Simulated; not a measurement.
# O7Zn2V2, a composed functional: a self-consistent calculation at fixed positions

Program: an electronic-structure code (development build), plane waves with its own PAW datasets. The cell is strained, with displaced atoms. It was generated, and needn't be a real material.

## Input

Lengths are in Å, energies in eV and positions fractional. Keys for the starting density, mixing and convergence are left out.

```yaml
crystal:
  lattice:
    - [3.44365178, 4.30573145, -0.00643793]
    - [3.52550219, -4.37296606, -0.01941213]
    - [1.60404518, -0.02264974, -4.91031995]
  atoms:
    - { symbol: O, position: [0.41145701, 0.40802563, 0.79249643] }
    - { symbol: O, position: [0.58635754, 0.58554691, 0.21282132] }
    - { symbol: O, position: [0.36110005, 0.06332437, 0.28992087] }
    - { symbol: O, position: [0.92438219, 0.62352286, 0.7090591] }
    - { symbol: O, position: [0.637832, 0.94265998, 0.70796993] }
    - { symbol: O, position: [0.06602094, 0.36493254, 0.28548991] }
    - { symbol: Zn, position: [0.31358413, 0.67438261, 0.51320949] }
    - { symbol: Zn, position: [0.68003728, 0.31563657, 0.5051928] }
    - { symbol: V, position: [0.21148142, 0.21692054, 0.10678675] }
    - { symbol: V, position: [0.77682773, 0.78334705, 0.91078904] }
    - { symbol: O, position: [0.99516618, 0.00144101, 0.99877747] }
kpoints:
  mp_grid: { grid: [4, 4, 4], shift: [0.0, 0.0, 0.0] }
magnetization:
  spin_polarized: false
scf:
  occupations: { method: tetrahedron }
  lower_state_search: "off"
hamiltonian:
  pseudopotentials: { kind: paw }
  xc: { exchange: { b88: 0.89, rpbe: 0.11 }, correlation: vwn5 }
basis:
  ecutwfc: 420
```

## Result

- Free energy: -16649.7797 eV per cell, -1513.6163 eV per atom (its zero depends on the PAW datasets)
- Valence electrons: 92
- k-points at the start of the run: 36
- Spin: not polarised

Electrons near each atom are the smooth valence density's integral over a sphere (radii in Å: O 0.95, Zn 1.40, V 1.40). The spheres may overlap, only waves up to 11 Å⁻¹ are summed, and the values aren't ionic charges.

| Atom | Electrons |
|---|---|
| O 1 | 5.75 |
| O 2 | 5.76 |
| O 3 | 5.80 |
| O 4 | 5.72 |
| O 5 | 5.78 |
| O 6 | 5.85 |
| Zn 7 | 11.03 |
| Zn 8 | 11.08 |
| V 9 | 15.35 |
| V 10 | 14.93 |
| O 11 | 5.84 |

Long-wave Fourier components of the smooth valence density, as the integral over the cell of the density times exp(-iG·r), in electrons:

| h k l | d, Å | Re | Im |
|---|---|---|---|
| 0 1 0 | 5.305 | -5.60 | -0.99 |
| 1 0 0 | 5.218 | -5.07 | 0.38 |
| 0 0 1 | 4.904 | -0.26 | 0.22 |
| 1 -1 0 | 4.339 | 16.6 | 0.87 |
| 0 1 1 | 4.166 | -3.45 | -0.05 |
| 1 0 1 | 4.114 | -3.89 | -0.37 |
| 1 1 0 | 3.308 | -6.77 | 0.10 |
| 1 1 1 | 3.257 | -40.1 | 0.42 |
| 1 -1 -1 | 3.254 | 33.9 | 2.35 |
| 1 -1 1 | 3.245 | 33.5 | -0.99 |
| 0 1 -1 | 3.218 | 27.5 | 1.17 |
| 1 0 -1 | 3.202 | 27.3 | 1.60 |
| 1 -2 0 | 2.667 | 12.0 | 0.09 |
| 0 2 0 | 2.653 | -10.3 | -0.78 |

This state isn't known to be the ground state.
